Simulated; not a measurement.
# Er8S8, PBE: a self-consistent calculation at fixed positions

Program: an electronic-structure code (development build), plane waves with its own PAW datasets. The cell is strained, with displaced atoms. It was generated, and needn't be a real material.

## Input

Lengths are in Å, energies in eV and positions fractional. Keys for the starting density, mixing and convergence are left out.

```yaml
crystal:
  lattice:
    - [-2.611599, 5.313421, 2.524279]
    - [5.286935, -0.074972, 5.262238]
    - [2.562389, 5.339183, -2.625012]
  atoms:
    - { symbol: Er, position: [0.990404, 0.983395, 0.989255] }
    - { symbol: Er, position: [0.002262, 0.492438, 0.994194] }
    - { symbol: Er, position: [0.498628, 0.489108, 0.490967] }
    - { symbol: Er, position: [0.495807, 0.754321, 0.999135] }
    - { symbol: Er, position: [0.492674, 0.004035, 0.515992] }
    - { symbol: Er, position: [0.491147, 0.259477, 0.994409] }
    - { symbol: Er, position: [0.012712, 0.236323, 0.498975] }
    - { symbol: Er, position: [0.998289, 0.760549, 0.485694] }
    - { symbol: S, position: [0.264577, 0.499121, 0.224793] }
    - { symbol: S, position: [0.242503, 0.013936, 0.243204] }
    - { symbol: S, position: [0.746731, 0.761865, 0.240973] }
    - { symbol: S, position: [0.739876, 0.988993, 0.752316] }
    - { symbol: S, position: [0.760589, 0.24703, 0.242511] }
    - { symbol: S, position: [0.736295, 0.519809, 0.749995] }
    - { symbol: S, position: [0.246262, 0.254754, 0.74804] }
    - { symbol: S, position: [0.223556, 0.746413, 0.770875] }
kpoints:
  mp_grid: { grid: [3, 3, 3], shift: [0.0, 0.5, 0.0] }
magnetization:
  spin_polarized: false
scf:
  occupations: { method: fermi_dirac }
  lower_state_search: "off"
hamiltonian:
  pseudopotentials: { kind: paw }
  xc: pbe
basis:
  ecutwfc: 420
```

## Result

- Free energy: -103936.2260 eV per cell, -6496.0141 eV per atom (its zero depends on the PAW datasets)
- Energy extrapolated to zero smearing: -103934.3096 eV per cell
- Valence electrons: 224
- k-points at the start of the run: 14
- Spin: not polarised

Electrons near each atom are the smooth valence density's integral over a sphere (radii in Å: Er 1.40, S 1.32). The spheres may overlap, only waves up to 11 Å⁻¹ are summed, and the values aren't ionic charges.

| Atom | Electrons |
|---|---|
| Er 1 | 20.42 |
| Er 2 | 20.35 |
| Er 3 | 20.26 |
| Er 4 | 20.39 |
| Er 5 | 20.27 |
| Er 6 | 20.34 |
| Er 7 | 20.30 |
| Er 8 | 20.27 |
| S 9 | 5.69 |
| S 10 | 5.70 |
| S 11 | 5.67 |
| S 12 | 5.72 |
| S 13 | 5.63 |
| S 14 | 5.63 |
| S 15 | 5.74 |
| S 16 | 5.69 |

Long-wave Fourier components of the smooth valence density, as its integral over the cell times exp(-iG·r), in electrons:

| h k l | d, Å | Re | Im |
|---|---|---|---|
| 0 1 0 | 7.458 | 2.61 | -0.17 |
| 0 0 1 | 6.041 | 2.35 | 1.83 |
| 1 0 0 | 6.002 | 0.17 | -3.04 |
| 1 0 1 | 5.325 | 0.04 | -0.56 |
| 0 1 -1 | 4.711 | -4.55 | 0.89 |
| 1 -1 0 | 4.711 | 7.59 | -1.66 |
| 0 1 1 | 4.678 | -3.19 | 6.08 |
| 1 1 0 | 4.641 | 0.27 | 4.19 |
| 1 -1 1 | 4.376 | -3.60 | 1.07 |
| 1 1 1 | 4.293 | -0.61 | -1.28 |
| 0 2 0 | 3.729 | -0.22 | 8.13 |
| 1 0 -1 | 3.650 | -0.06 | 1.85 |
| 1 -1 -1 | 3.284 | -3.22 | 4.90 |
| 1 1 -1 | 3.272 | -0.86 | 4.50 |

This state isn't known to be the ground state.
